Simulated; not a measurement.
# MnS, PBE +U: a self-consistent calculation at fixed positions

Program: an electronic-structure code (development build), plane waves with its own PAW datasets. The cell is a known structure type with other elements put in, at an estimated volume. It was generated, and needn't be a real material.

## Input

Lengths are in Å, energies in eV and positions fractional. Keys for the starting density, mixing and convergence are left out.

```yaml
crystal:
  lattice:
    - [0.0, 2.63196849, 2.63196849]
    - [2.63196849, 0.0, 2.63196849]
    - [2.63196849, 2.63196849, 0.0]
  atoms:
    - { symbol: Mn, position: [0.0, 0.0, 0.0], spin: 5.0 }
    - { symbol: S, position: [0.5, 0.5, 0.5] }
kpoints:
  mp_grid: { grid: [6, 6, 6], shift: [0.0, 0.0, 0.0] }
magnetization:
  spin_polarized: true
scf:
  occupations: { method: fermi_dirac, width: 0.0629 }
hamiltonian:
  pseudopotentials: { kind: paw }
  xc: pbe
  hubbard:
    projectors: all-electron-ortho-atomic
    sites: [{ species: Mn, l: d, u_eff: 3.94 }]
basis:
  ecutwfc: 420
```

## Result

- Free energy: -4801.1202 eV per cell, -2400.5601 eV per atom (its zero depends on the PAW datasets)
- Energy extrapolated to zero smearing: -4801.1202 eV per cell
- Valence electrons: 21
- k-points at the start of the run: 16
- Spin: collinear
- Total spin moment of the cell: about 5.0 μB

Electrons near each atom are the smooth valence density's integral over a sphere (radii in Å: Mn 1.40, S 1.32). The spheres may overlap, only waves up to 11 Å⁻¹ are summed, and the values aren't ionic charges. The spin moments are the program's own, from other spheres that don't overlap.

| Atom | Electrons | Spin moment, μB |
|---|---|---|
| Mn 1 | 13.83 | 4.53 |
| S 2 | 5.45 | 0.11 |

Eigenvalues of the Hubbard occupation matrices (spin up; spin down):

- Mn 1 3d: 0.99 0.99 1.00 1.00 1.00; 0.02 0.02 0.02 0.10 0.10

Long-wave Fourier components of the smooth valence density, as its integral over the cell times exp(-iG·r), in electrons:

| h k l | d, Å | Re | Im |
|---|---|---|---|
| 0 1 0 | 3.039 | 7.61 | 0.00 |
| 1 0 0 | 3.039 | 7.61 | 0.00 |
| 1 1 1 | 3.039 | 7.61 | 0.00 |
| 0 0 1 | 3.039 | 7.61 | 0.00 |
| 0 1 1 | 2.632 | 11.5 | 0.00 |
| 1 0 1 | 2.632 | 11.5 | 0.00 |
| 1 1 0 | 2.632 | 11.5 | 0.00 |
| 1 -1 0 | 1.861 | 7.55 | 0.00 |
| 1 2 1 | 1.861 | 7.55 | 0.00 |
| 2 1 1 | 1.861 | 7.55 | 0.00 |
| 0 1 -1 | 1.861 | 7.55 | 0.00 |
| 1 0 -1 | 1.861 | 7.55 | 0.00 |
| 1 1 2 | 1.861 | 7.55 | 0.00 |
| 0 2 1 | 1.587 | 5.72 | 0.00 |

This state isn't known to be the ground state.
